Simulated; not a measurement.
# Pb3Rh3, r2SCAN: a self-consistent calculation at fixed positions

Program: an electronic-structure code (development build), plane waves with its own PAW datasets. The cell is a known structure type with other elements put in, at an estimated volume. It was generated, and needn't be a real material.

## Input

Lengths are in Å, energies in eV and positions fractional. Keys for the starting density, mixing and convergence are left out.

```yaml
crystal:
  lattice:
    - [2.79486914, 4.84085238, 0.0]
    - [-2.79486914, 4.84085238, 0.0]
    - [0.0, 0.0, 4.62636825]
  atoms:
    - { symbol: Pb, position: [0.5, 0.5, 0.0] }
    - { symbol: Pb, position: [0.5, 0.0, 0.0] }
    - { symbol: Pb, position: [0.0, 0.5, 0.0] }
    - { symbol: Rh, position: [0.0, 0.0, 0.0] }
    - { symbol: Rh, position: [0.3333, 0.3334, 0.5] }
    - { symbol: Rh, position: [0.6666, 0.6667, 0.5] }
kpoints:
  mp_grid: { grid: [4, 4, 4], shift: [0.0, 0.0, 0.5] }
magnetization:
  spin_polarized: false
scf:
  occupations: { method: gaussian, width: 0.2016 }
  lower_state_search: "off"
hamiltonian:
  pseudopotentials: { kind: paw }
  xc: r2scan
basis:
  ecutwfc: 500
```

## Result

- Free energy: -55002.8142 eV per cell, -9167.1357 eV per atom (its zero depends on the PAW datasets)
- Energy extrapolated to zero smearing: -55002.7581 eV per cell
- Valence electrons: 93
- k-points at the start of the run: 14
- Spin: not polarised

Electrons near each atom are the smooth valence density's integral over a sphere (radii in Å: Pb 1.40, Rh 1.40). The spheres may overlap, only waves up to 11 Å⁻¹ are summed, and the values aren't ionic charges.

| Atom | Electrons |
|---|---|
| Pb 1 | 12.40 |
| Pb 2 | 12.40 |
| Pb 3 | 12.40 |
| Rh 4 | 16.22 |
| Rh 5 | 16.19 |
| Rh 6 | 16.19 |

Long-wave Fourier components of the smooth valence density, as its integral over the cell times exp(-iG·r), in electrons:

| h k l | d, Å | Re | Im |
|---|---|---|---|
| 0 1 0 | 4.841 | -10.6 | 0.00 |
| 1 0 0 | 4.841 | -10.6 | 0.00 |
| 1 1 0 | 4.841 | -10.6 | 0.00 |
| 0 0 1 | 4.626 | 17.2 | 0.00 |
| 0 1 1 | 3.345 | 15.1 | 0.00 |
| 0 1 -1 | 3.345 | 15.1 | 0.00 |
| 1 0 1 | 3.345 | 15.1 | 0.00 |
| 1 0 -1 | 3.345 | 15.1 | 0.00 |
| 1 1 1 | 3.345 | 15.1 | 0.00 |
| 1 1 -1 | 3.345 | 15.1 | 0.00 |
| 1 -1 0 | 2.795 | 23.4 | 0.01 |
| 1 2 0 | 2.795 | 23.4 | -0.01 |
| 2 1 0 | 2.795 | 23.4 | 0.01 |
| 0 2 0 | 2.420 | 17.4 | 0.01 |

This state isn't known to be the ground state.
